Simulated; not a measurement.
# Hg2Tl4, HSE06: a self-consistent calculation at fixed positions

Program: an electronic-structure code (development build), plane waves with its own PAW datasets. The cell is a known structure type with other elements put in, at an estimated volume. It was generated, and needn't be a real material.

## Input

Lengths are in Å, energies in eV and positions fractional. Keys for the starting density, mixing and convergence are left out.

```yaml
crystal:
  lattice:
    - [-3.267534, 3.267534, 2.795141]
    - [3.267534, -3.267534, 2.795141]
    - [3.267534, 3.267534, -2.795141]
  atoms:
    - { symbol: Hg, position: [0.25, 0.25, 0.0] }
    - { symbol: Hg, position: [0.75, 0.75, 0.0] }
    - { symbol: Tl, position: [0.6529, 0.1529, 0.8058] }
    - { symbol: Tl, position: [0.1529, 0.3471, 0.5] }
    - { symbol: Tl, position: [0.3471, 0.8471, 0.1942] }
    - { symbol: Tl, position: [0.8471, 0.6529, 0.5] }
kpoints:
  mp_grid: { grid: [3, 3, 2], shift: [0, 0, 0] }
magnetization:
  spin_polarized: false
scf:
  occupations: { method: fermi_dirac }
hamiltonian:
  pseudopotentials: { kind: paw }
  xc: hse06
basis:
  ecutwfc: 420
```

## Result

The hybrid ran on the mesh above. Its free energy and density were then corrected to a 4×4×4 mesh, by adding the change that a PBE run showed between the two meshes.

- Free energy: -73419.8336 eV per cell, -12236.6389 eV per atom (its zero depends on the PAW datasets)
- Valence electrons: 92
- k-points at the start of the run: 8
- Spin: not polarised

Electrons near each atom are the smooth valence density's integral over a sphere (radii in Å: Hg 1.40, Tl 1.40). The spheres may overlap, only waves up to 11 Å⁻¹ are summed, and the values aren't ionic charges.

| Atom | Electrons |
|---|---|
| Hg 1 | 18.94 |
| Hg 2 | 18.94 |
| Tl 3 | 11.51 |
| Tl 4 | 11.51 |
| Tl 5 | 11.51 |
| Tl 6 | 11.51 |

Long-wave Fourier components of the smooth valence density, as its integral over the cell times exp(-iG·r), in electrons:

| h k l | d, Å | Re | Im |
|---|---|---|---|
| 0 0 1 | 4.621 | 19.5 | 0.00 |
| 1 -1 0 | 4.621 | 19.5 | 0.00 |
| 1 -1 1 | 3.268 | 16.4 | 0.00 |
| 1 -1 -1 | 3.268 | 16.4 | 0.00 |
| 1 1 -1 | 2.795 | 2.05 | 0.00 |
| 1 0 1 | 2.590 | -17.8 | 0.00 |
| 0 1 1 | 2.590 | 17.8 | 0.00 |
| 0 1 -2 | 2.590 | -17.8 | 0.00 |
| 1 0 -2 | 2.590 | 17.8 | 0.00 |
| 1 -2 1 | 2.590 | 17.8 | 0.00 |
| 2 -1 0 | 2.590 | 17.8 | 0.00 |
| 1 -2 0 | 2.590 | -17.8 | 0.00 |
| 2 -1 -1 | 2.590 | -17.8 | 0.00 |
| 2 0 -1 | 2.392 | -26.7 | 0.00 |

This state isn't known to be the ground state.
